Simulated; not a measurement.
# Cl4Y4, LDA: a self-consistent calculation at fixed positions

Program: an electronic-structure code (development build), plane waves with its own PAW datasets. The cell is strained, with displaced atoms. It was generated, and needn't be a real material.

## Input

Lengths are in Å, energies in eV and positions fractional. Keys for the starting density, mixing and convergence are left out.

```yaml
crystal:
  lattice:
    - [5.651364, 3.188736, 0.106096]
    - [-1.904456, 3.224534, 0.085494]
    - [0.035522, -1.88779, 9.147399]
  atoms:
    - { symbol: Cl, position: [0.185661, 0.565374, 0.179967] }
    - { symbol: Cl, position: [0.702801, 0.094089, 0.162127] }
    - { symbol: Cl, position: [0.301059, 0.923311, 0.831234] }
    - { symbol: Cl, position: [0.821311, 0.431145, 0.825822] }
    - { symbol: "Y", position: [0.085836, 0.315319, 0.642679] }
    - { symbol: "Y", position: [0.599355, 0.851932, 0.654254] }
    - { symbol: "Y", position: [0.393547, 0.154512, 0.348177] }
    - { symbol: "Y", position: [0.89737, 0.672538, 0.363959] }
kpoints:
  mp_grid: { grid: [3, 5, 2], shift: [0.5, 0.0, 0.0] }
magnetization:
  spin_polarized: false
scf:
  occupations: { method: fermi_dirac }
  lower_state_search: "off"
hamiltonian:
  pseudopotentials: { kind: paw }
  xc: lda
basis:
  ecutwfc: 420
```

## Result

- Free energy: -19170.2132 eV per cell, -2396.2767 eV per atom (its zero depends on the PAW datasets)
- Energy extrapolated to zero smearing: -19170.0379 eV per cell
- Valence electrons: 72
- k-points at the start of the run: 16
- Spin: not polarised

Electrons near each atom are the smooth valence density's integral over a sphere (radii in Å: Cl 1.28, Y 1.40). The spheres may overlap, only waves up to 11 Å⁻¹ are summed, and the values aren't ionic charges.

| Atom | Electrons |
|---|---|
| Cl 1 | 6.25 |
| Cl 2 | 6.19 |
| Cl 3 | 6.22 |
| Cl 4 | 6.26 |
| Y 5 | 8.93 |
| Y 6 | 8.87 |
| Y 7 | 8.86 |
| Y 8 | 8.89 |

Long-wave Fourier components of the smooth valence density, as its integral over the cell times exp(-iG·r), in electrons:

| h k l | d, Å | Re | Im |
|---|---|---|---|
| 0 0 1 | 9.197 | -11.8 | 0.38 |
| 1 0 0 | 6.466 | 1.92 | 0.42 |
| 1 0 -1 | 5.512 | 0.08 | -0.40 |
| 1 0 1 | 5.092 | -1.90 | 0.29 |
| 0 0 2 | 4.598 | -18.8 | 0.17 |
| 1 0 -2 | 3.905 | -0.63 | 0.79 |
| 0 1 0 | 3.700 | 1.43 | -0.88 |
| 0 1 -1 | 3.634 | -0.08 | -1.15 |
| 1 0 2 | 3.607 | 1.92 | 0.71 |
| 0 1 1 | 3.261 | -0.71 | 0.52 |
| 1 -1 0 | 3.256 | -9.69 | 0.00 |
| 2 0 0 | 3.233 | -3.96 | 0.97 |
| 1 1 -1 | 3.170 | -7.15 | 0.67 |
| 1 1 0 | 3.167 | -18.3 | -1.01 |

This state isn't known to be the ground state.
